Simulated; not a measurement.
# H2NaCu, PBE0: a self-consistent calculation at fixed positions

Program: an electronic-structure code (development build), plane waves with its own PAW datasets. The cell is a known structure type with other elements put in, at an estimated volume. It was generated, and needn't be a real material.

## Input

Lengths are in Å, energies in eV and positions fractional. Keys for the starting density, mixing and convergence are left out.

```yaml
crystal:
  lattice:
    - [0.0, 2.77943001, 0.0]
    - [2.73569769, -1.38971501, 0.0]
    - [-0.55369944, 1.38971501, -5.16550317]
  atoms:
    - { symbol: H, position: [0.278, 0.761, 0.205] }
    - { symbol: H, position: [0.722, 0.239, 0.795] }
    - { symbol: Na, position: [0.5, 0.5, 0.5] }
    - { symbol: Cu, position: [0.0, 0.0, 0.0], spin: 1.0 }
kpoints:
  mp_grid: { grid: [5, 4, 2], shift: [0, 0, 0] }
magnetization:
  spin_polarized: true
scf:
  occupations: { method: fermi_dirac, width: 0.0171 }
hamiltonian:
  pseudopotentials: { kind: paw }
  xc: pbe0
basis:
  ecutwfc: 420
```

## Result

The hybrid ran on the mesh above. Its free energy and density were then corrected to a 7×7×4 mesh, by adding the change that a PBE run showed between the two meshes.

- Free energy: -8142.3872 eV per cell, -2035.5968 eV per atom (its zero depends on the PAW datasets)
- Valence electrons: 30
- k-points at the start of the run: 22
- Spin: collinear, with every site's spin moment under 0.01 μB

Electrons near each atom are the smooth valence density's integral over a sphere (radii in Å: H 0.66, Na 1.40, Cu 1.40). The spheres may overlap, only waves up to 11 Å⁻¹ are summed, and the values aren't ionic charges.

| Atom | Electrons |
|---|---|
| H 1 | 0.65 |
| H 2 | 0.65 |
| Na 3 | 8.46 |
| Cu 4 | 18.46 |

Long-wave Fourier components of the smooth valence density, as its integral over the cell times exp(-iG·r), in electrons:

| h k l | d, Å | Re | Im |
|---|---|---|---|
| 0 0 1 | 5.165 | 9.87 | 0.00 |
| 0 1 0 | 2.720 | 7.67 | 0.00 |
| 0 0 2 | 2.583 | 18.6 | 0.00 |
| 0 1 -1 | 2.520 | 18.4 | 0.00 |
| 1 0 0 | 2.434 | 6.85 | 0.00 |
| 1 -1 1 | 2.434 | 6.85 | 0.00 |
| 1 0 1 | 2.381 | 17.8 | 0.00 |
| 1 -1 0 | 2.381 | 17.8 | 0.00 |
| 0 1 1 | 2.308 | 19.7 | 0.00 |
| 1 -1 2 | 2.058 | 18.1 | 0.00 |
| 1 0 -1 | 2.058 | 18.1 | 0.00 |
| 0 1 -2 | 1.981 | 5.60 | 0.00 |
| 1 0 2 | 1.965 | 5.76 | 0.00 |
| 1 -1 -1 | 1.965 | 5.76 | 0.00 |

This state isn't known to be the ground state.
